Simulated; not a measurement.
# Nb2O4Na2, r2SCAN with spin-orbit coupling: a self-consistent calculation at fixed positions

Program: an electronic-structure code (development build), plane waves with its own PAW datasets. The cell matches entry 1542166 of the Crystallography Open Database, at 1.017 times its volume per atom.

## Input

Lengths are in Å, energies in eV and positions fractional. Keys for the starting density, mixing and convergence are left out.

```yaml
crystal:
  lattice:
    - [2.97125, 0.0, 0.0]
    - [-1.485625, 2.573183, 0.0]
    - [0.0, 0.0, 11.711051]
  atoms:
    - { symbol: Nb, position: [0.6667, 0.3333, 0.25], spin: 1, spin_axis: [0.0, 0.0, 1.0] }
    - { symbol: Nb, position: [0.3334, 0.6667, 0.75], spin: 1, spin_axis: [0.0, 0.0, 1.0] }
    - { symbol: O, position: [0.3333, 0.6667, 0.1418] }
    - { symbol: O, position: [0.6666, 0.3333, 0.6418] }
    - { symbol: O, position: [0.3333, 0.6667, 0.3582] }
    - { symbol: O, position: [0.6667, 0.3334, 0.8582] }
    - { symbol: Na, position: [0.0, 0.0, 0.0] }
    - { symbol: Na, position: [0.0, 0.0, 0.5] }
kpoints:
  mp_grid: { grid: [7, 7, 2], shift: [0.0, 0.0, 0.5] }
magnetization:
  noncollinear: true
  spin_orbit: true
scf:
  occupations: { method: fermi_dirac, width: 0.1392 }
hamiltonian:
  pseudopotentials: { kind: paw_fr }
  xc: r2scan
basis:
  ecutwfc: 500
```

## Result

- Free energy: -14377.0413 eV per cell, -1797.1302 eV per atom (its zero depends on the PAW datasets)
- Energy extrapolated to zero smearing: -14377.0409 eV per cell
- Valence electrons: 68
- k-points at the start of the run: 98
- Spin: spinor wavefunctions, with every site's spin moment under 0.01 μB

Electrons near each atom are the smooth valence density's integral over a sphere (radii in Å: Nb 1.40, O 0.95, Na 1.40). The spheres may overlap, only waves up to 11 Å⁻¹ are summed, and the values aren't ionic charges.

| Atom | Electrons |
|---|---|
| Nb 1 | 11.74 |
| Nb 2 | 11.74 |
| O 3 | 5.78 |
| O 4 | 5.78 |
| O 5 | 5.78 |
| O 6 | 5.78 |
| Na 7 | 8.48 |
| Na 8 | 8.48 |

Long-wave Fourier components of the smooth valence density, as its integral over the cell times exp(-iG·r), in electrons:

| h k l | d, Å | Re | Im |
|---|---|---|---|
| 0 0 2 | 5.856 | -9.88 | 0.00 |
| 0 0 4 | 2.928 | 10.2 | 0.00 |
| 0 1 0 | 2.573 | -1.02 | 0.00 |
| 1 0 0 | 2.573 | -1.03 | 0.00 |
| 1 -1 0 | 2.573 | -1.03 | 0.00 |
| 0 1 1 | 2.513 | 1.24 | 0.00 |
| 0 1 -1 | 2.513 | -1.25 | 0.00 |
| 1 0 1 | 2.513 | -1.24 | 0.00 |
| 1 0 -1 | 2.513 | 1.25 | 0.01 |
| 1 -1 1 | 2.513 | 1.25 | 0.01 |
| 1 -1 -1 | 2.513 | -1.25 | -0.01 |
| 0 1 2 | 2.356 | 18.2 | 0.00 |
| 0 1 -2 | 2.356 | 18.2 | 0.00 |
| 1 0 2 | 2.356 | 18.2 | 0.00 |

This state isn't known to be the ground state.
